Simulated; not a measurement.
# Nb2Br8, PBE0: a self-consistent calculation at fixed positions

Program: an electronic-structure code (development build), plane waves with its own PAW datasets. The cell matches entry 7702079 of the Crystallography Open Database, at 0.973 times its volume per atom.

## Input

Lengths are in Å, energies in eV and positions fractional. Keys for the starting density, mixing and convergence are left out.

```yaml
crystal:
  lattice:
    - [0.0, 7.116486, 0.0]
    - [4.087583, -3.558243, 4.635075]
    - [4.445641, 3.558243, -4.635075]
  atoms:
    - { symbol: Nb, position: [0.2168, 0.0, 0.0] }
    - { symbol: Nb, position: [0.7832, 0.0, 0.0] }
    - { symbol: Br, position: [0.2175, 0.2574, 0.8224] }
    - { symbol: Br, position: [0.7825, 0.7426, 0.1776] }
    - { symbol: Br, position: [0.29182, 0.74746, 0.69362] }
    - { symbol: Br, position: [0.23798, 0.25254, 0.30638] }
    - { symbol: Br, position: [0.70818, 0.25254, 0.30638] }
    - { symbol: Br, position: [0.76202, 0.74746, 0.69362] }
    - { symbol: Br, position: [0.6951, 0.2212, 0.831] }
    - { symbol: Br, position: [0.3049, 0.7788, 0.169] }
kpoints:
  mp_grid: { grid: [2, 2, 2], shift: [0, 0, 0] }
magnetization:
  spin_polarized: false
scf:
  occupations: { method: methfessel_paxton, width: 0.0141 }
hamiltonian:
  pseudopotentials: { kind: paw }
  xc: pbe0
basis:
  ecutwfc: 420
```

## Result

The hybrid ran on the mesh above. Its free energy and density were then corrected to a 3×3×3 mesh, by adding the change that a PBE run showed between the two meshes.

- Free energy: -31396.7709 eV per cell, -3139.6771 eV per atom (its zero depends on the PAW datasets)
- Valence electrons: 82
- k-points at the start of the run: 6
- Spin: not polarised

Electrons near each atom are the smooth valence density's integral over a sphere (radii in Å: Nb 1.40, Br 1.40). The spheres may overlap, only waves up to 11 Å⁻¹ are summed, and the values aren't ionic charges.

| Atom | Electrons |
|---|---|
| Nb 1 | 11.23 |
| Nb 2 | 11.23 |
| Br 3 | 6.17 |
| Br 4 | 6.17 |
| Br 5 | 6.14 |
| Br 6 | 6.14 |
| Br 7 | 6.14 |
| Br 8 | 6.14 |
| Br 9 | 6.13 |
| Br 10 | 6.13 |

Long-wave Fourier components of the smooth valence density, as its integral over the cell times exp(-iG·r), in electrons:

| h k l | d, Å | Re | Im |
|---|---|---|---|
| 0 0 1 | 6.400 | 24.3 | 0.00 |
| 0 1 0 | 6.158 | 22.6 | 0.00 |
| 1 0 0 | 5.645 | 0.85 | 0.00 |
| 1 -1 1 | 5.645 | 0.85 | 0.00 |
| 1 -1 0 | 5.464 | 4.24 | 0.00 |
| 1 0 1 | 5.464 | 4.24 | 0.00 |
| 0 1 -1 | 4.635 | 20.8 | 0.00 |
| 0 1 1 | 4.263 | 17.1 | 0.00 |
| 1 0 -1 | 3.579 | 3.07 | 0.00 |
| 1 -1 2 | 3.579 | 3.07 | 0.00 |
| 2 -1 1 | 3.558 | -13.8 | 0.00 |
| 1 1 0 | 3.492 | 2.21 | 0.00 |
| 1 -2 1 | 3.492 | 2.21 | 0.00 |
| 1 0 2 | 3.441 | 4.47 | 0.00 |

This state isn't known to be the ground state.
